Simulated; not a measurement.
# U2Ge2Te2, PBE: a self-consistent calculation at fixed positions

Program: an electronic-structure code (development build), plane waves with its own PAW datasets. The cell matches entry 1537531 of the Crystallography Open Database, at 1.043 times its volume per atom.

## Input

Lengths are in Å, energies in eV and positions fractional. Keys for the starting density, mixing and convergence are left out.

```yaml
crystal:
  lattice:
    - [0.0, 4.163986, 0.0]
    - [4.163986, 0.0, 0.0]
    - [2.081993, 2.081993, -8.925421]
  atoms:
    - { symbol: U, position: [0.123, 0.123, 0.754] }
    - { symbol: U, position: [0.877, 0.877, 0.246] }
    - { symbol: Ge, position: [0.5, 0.0, 0.0] }
    - { symbol: Ge, position: [0.0, 0.5, 0.0] }
    - { symbol: Te, position: [0.3123, 0.3123, 0.3754] }
    - { symbol: Te, position: [0.6877, 0.6877, 0.6246] }
kpoints:
  mp_grid: { grid: [5, 5, 2], shift: [0.5, 0.5, 0.0] }
magnetization:
  spin_polarized: false
scf:
  occupations: { method: fermi_dirac }
  lower_state_search: "off"
hamiltonian:
  pseudopotentials: { kind: paw }
  xc: pbe
basis:
  ecutwfc: 420
```

## Result

- Free energy: -50733.6070 eV per cell, -8455.6012 eV per atom (its zero depends on the PAW datasets)
- Energy extrapolated to zero smearing: -50733.2979 eV per cell
- Valence electrons: 88
- k-points at the start of the run: 18
- Spin: not polarised

Electrons near each atom are the smooth valence density's integral over a sphere (radii in Å: U 1.40, Ge 1.40, Te 1.40). The spheres may overlap, only waves up to 11 Å⁻¹ are summed, and the values aren't ionic charges.

| Atom | Electrons |
|---|---|
| U 1 | 10.84 |
| U 2 | 10.84 |
| Ge 3 | 12.92 |
| Ge 4 | 12.92 |
| Te 5 | 14.16 |
| Te 6 | 14.16 |

Long-wave Fourier components of the smooth valence density, as the integral over the cell of the density times exp(-iG·r), in electrons:

| h k l | d, Å | Re | Im |
|---|---|---|---|
| 0 0 1 | 8.925 | 6.15 | 0.00 |
| 0 0 2 | 4.463 | 5.58 | 0.00 |
| 0 1 0 | 4.055 | 2.66 | 0.00 |
| 0 1 1 | 4.055 | 2.66 | 0.00 |
| 1 0 0 | 4.055 | 2.66 | 0.00 |
| 1 0 1 | 4.055 | 2.66 | 0.00 |
| 0 1 2 | 3.412 | 10.4 | 0.00 |
| 0 1 -1 | 3.412 | 10.4 | 0.00 |
| 1 0 2 | 3.412 | 10.4 | 0.00 |
| 1 0 -1 | 3.412 | 10.4 | 0.00 |
| 0 0 3 | 2.975 | 31.2 | 0.00 |
| 1 1 1 | 2.944 | 9.70 | 0.00 |
| 1 -1 0 | 2.944 | 9.70 | 0.00 |
| 1 1 0 | 2.796 | -30.8 | 0.00 |

This state isn't known to be the ground state.
